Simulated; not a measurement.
# O8Li2K4V2, PBE: a self-consistent calculation at fixed positions

Program: an electronic-structure code (development build), plane waves with its own PAW datasets. The cell is disordered. It was generated, and needn't be a real material.

## Input

Lengths are in Å, energies in eV and positions fractional. Keys for the starting density, mixing and convergence are left out.

```yaml
crystal:
  lattice:
    - [6.575883, -0.091799, -0.784856]
    - [0.397263, 6.14748, -0.84159]
    - [1.570056, -0.654638, 6.358051]
  atoms:
    - { symbol: O, position: [0.767091, 0.871488, 0.342479] }
    - { symbol: O, position: [0.720224, 0.638938, 0.770528] }
    - { symbol: O, position: [0.053511, 0.735554, 0.423062] }
    - { symbol: O, position: [0.557174, 0.151439, 0.092069] }
    - { symbol: O, position: [0.115343, 0.361974, 0.209792] }
    - { symbol: O, position: [0.946519, 0.726312, 0.67228] }
    - { symbol: O, position: [0.733183, 0.616375, 0.0762] }
    - { symbol: O, position: [0.133727, 0.244749, 0.717488] }
    - { symbol: Li, position: [0.307441, 0.172522, 0.94374] }
    - { symbol: Li, position: [0.676611, 0.326145, 0.87215] }
    - { symbol: K, position: [0.516845, 0.499995, 0.376945] }
    - { symbol: K, position: [0.919783, 0.003946, 0.025723] }
    - { symbol: V, position: [0.5983, 0.936982, 0.667032] }
    - { symbol: V, position: [0.885503, 0.24744, 0.495746] }
    - { symbol: K, position: [0.313038, 0.003966, 0.343667] }
    - { symbol: K, position: [0.316134, 0.622828, 0.888501] }
kpoints:
  mp_grid: { grid: [3, 3, 3], shift: [0.5, 0.5, 0.0] }
magnetization:
  spin_polarized: false
scf:
  occupations: { method: fermi_dirac }
  lower_state_search: "off"
hamiltonian:
  pseudopotentials: { kind: paw }
  xc: pbe
basis:
  ecutwfc: 420
```

## Result

- Free energy: -16906.5781 eV per cell, -1056.6611 eV per atom (its zero depends on the PAW datasets)
- Energy extrapolated to zero smearing: -16906.3192 eV per cell
- Valence electrons: 116
- k-points at the start of the run: 14
- Spin: not polarised

Electrons near each atom are the smooth valence density's integral over a sphere (radii in Å: O 0.95, Li 1.40, K 1.40, V 1.40). The spheres may overlap, only waves up to 11 Å⁻¹ are summed, and the values aren't ionic charges.

| Atom | Electrons |
|---|---|
| O 1 | 5.34 |
| O 2 | 5.41 |
| O 3 | 5.30 |
| O 4 | 5.50 |
| O 5 | 5.37 |
| O 6 | 5.36 |
| O 7 | 5.33 |
| O 8 | 5.42 |
| Li 9 | 3.09 |
| Li 10 | 3.04 |
| K 11 | 7.91 |
| K 12 | 7.96 |
| V 13 | 11.72 |
| V 14 | 11.46 |
| K 15 | 7.95 |
| K 16 | 7.85 |

Long-wave Fourier components of the smooth valence density, as its integral over the cell times exp(-iG·r), in electrons:

| h k l | d, Å | Re | Im |
|---|---|---|---|
| 1 0 0 | 6.543 | 2.73 | 15.5 |
| 0 0 1 | 6.365 | -9.08 | 1.73 |
| 0 1 0 | 6.046 | 7.36 | 1.80 |
| 0 1 -1 | 4.976 | 3.03 | -0.27 |
| 1 0 1 | 4.923 | -11.9 | -5.17 |
| 1 1 0 | 4.667 | -9.01 | -0.60 |
| 1 0 -1 | 4.270 | -1.79 | -2.71 |
| 1 -1 0 | 4.244 | 6.92 | 8.56 |
| 1 -1 1 | 4.024 | 0.56 | -5.83 |
| 0 1 1 | 3.962 | -10.7 | -1.14 |
| 1 1 -1 | 3.901 | 0.39 | 12.2 |
| 1 1 1 | 3.640 | 2.32 | -0.45 |
| 2 0 0 | 3.271 | -0.29 | -3.26 |
| 1 -1 -1 | 3.184 | 14.1 | -1.73 |

This state isn't known to be the ground state.
